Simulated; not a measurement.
# RuNaO2, LDA with spin-orbit coupling: a self-consistent calculation at fixed positions

Program: an electronic-structure code (development build), plane waves with its own PAW datasets. The cell is strained, with displaced atoms. It was generated, and needn't be a real material.

## Input

Lengths are in Å, energies in eV and positions fractional. Keys for the starting density, mixing and convergence are left out.

```yaml
crystal:
  lattice:
    - [1.528477, 2.589525, -0.00137]
    - [-1.481736, 2.562539, 0.015942]
    - [-0.047113, -1.702028, 5.330266]
  atoms:
    - { symbol: Ru, position: [0.46954, 0.451815, 0.468665], spin: 2, spin_axis: [-0.00842, -0.30417, 0.95258] }
    - { symbol: Na, position: [0.977603, 0.987657, 0.01712] }
    - { symbol: O, position: [0.248773, 0.216051, 0.710108] }
    - { symbol: O, position: [0.807992, 0.779899, 0.293459] }
kpoints:
  mp_grid: { grid: [7, 7, 4], shift: [0.5, 0.5, 0.5] }
magnetization:
  noncollinear: true
  spin_orbit: true
scf:
  occupations: { method: fermi_dirac, width: 0.101 }
hamiltonian:
  pseudopotentials: { kind: paw_fr }
  xc: lda
basis:
  ecutwfc: 420
```

## Result

- Free energy: -8335.5196 eV per cell, -2083.8799 eV per atom (its zero depends on the PAW datasets)
- Energy extrapolated to zero smearing: -8335.4743 eV per cell
- Valence electrons: 37
- k-points at the start of the run: 196
- Spin: spinor wavefunctions
- Total spin moment of the cell: about (0.0, 0.5, 0.4) μB

Electrons near each atom are the smooth valence density's integral over a sphere (radii in Å: Ru 1.40, Na 1.40, O 0.95). The spheres may overlap, only waves up to 11 Å⁻¹ are summed, and the values aren't ionic charges. The spin moments are the program's own, under a smooth weight round each atom that overlaps its neighbours', so an atom can show some of a neighbour's spin and they needn't add up to the total.

| Atom | Electrons | Spin moment (x, y, z), μB |
|---|---|---|
| Ru 1 | 15.88 | 0.01, 0.38, 0.26 |
| Na 2 | 8.70 | 0.00, 0.01, 0.00 |
| O 3 | 5.62 | 0.00, 0.08, 0.06 |
| O 4 | 5.86 | 0.00, 0.11, 0.08 |

Long-wave Fourier components of the smooth valence density, as the integral over the cell of the density times exp(-iG·r), in electrons:

| h k l | d, Å | Re | Im |
|---|---|---|---|
| 0 0 1 | 5.335 | -8.00 | -3.38 |
| 0 0 2 | 2.667 | 6.86 | 2.11 |
| 1 0 0 | 2.582 | -0.52 | -0.96 |
| 0 1 0 | 2.551 | -0.07 | -1.94 |
| 1 1 -1 | 2.541 | -2.88 | -0.23 |
| 1 0 -1 | 2.495 | 6.35 | 2.75 |
| 1 1 0 | 2.456 | 5.79 | 6.20 |
| 0 1 -1 | 2.445 | 6.17 | 1.76 |
| 1 0 1 | 2.184 | 17.7 | 1.58 |
| 0 1 1 | 2.180 | 17.4 | 3.03 |
| 1 1 -2 | 2.160 | 18.1 | 2.06 |
| 1 0 -2 | 2.034 | 1.06 | 2.76 |
| 1 1 1 | 2.012 | 4.37 | -3.75 |
| 0 1 -2 | 1.995 | 1.09 | 2.09 |

This state isn't known to be the ground state.
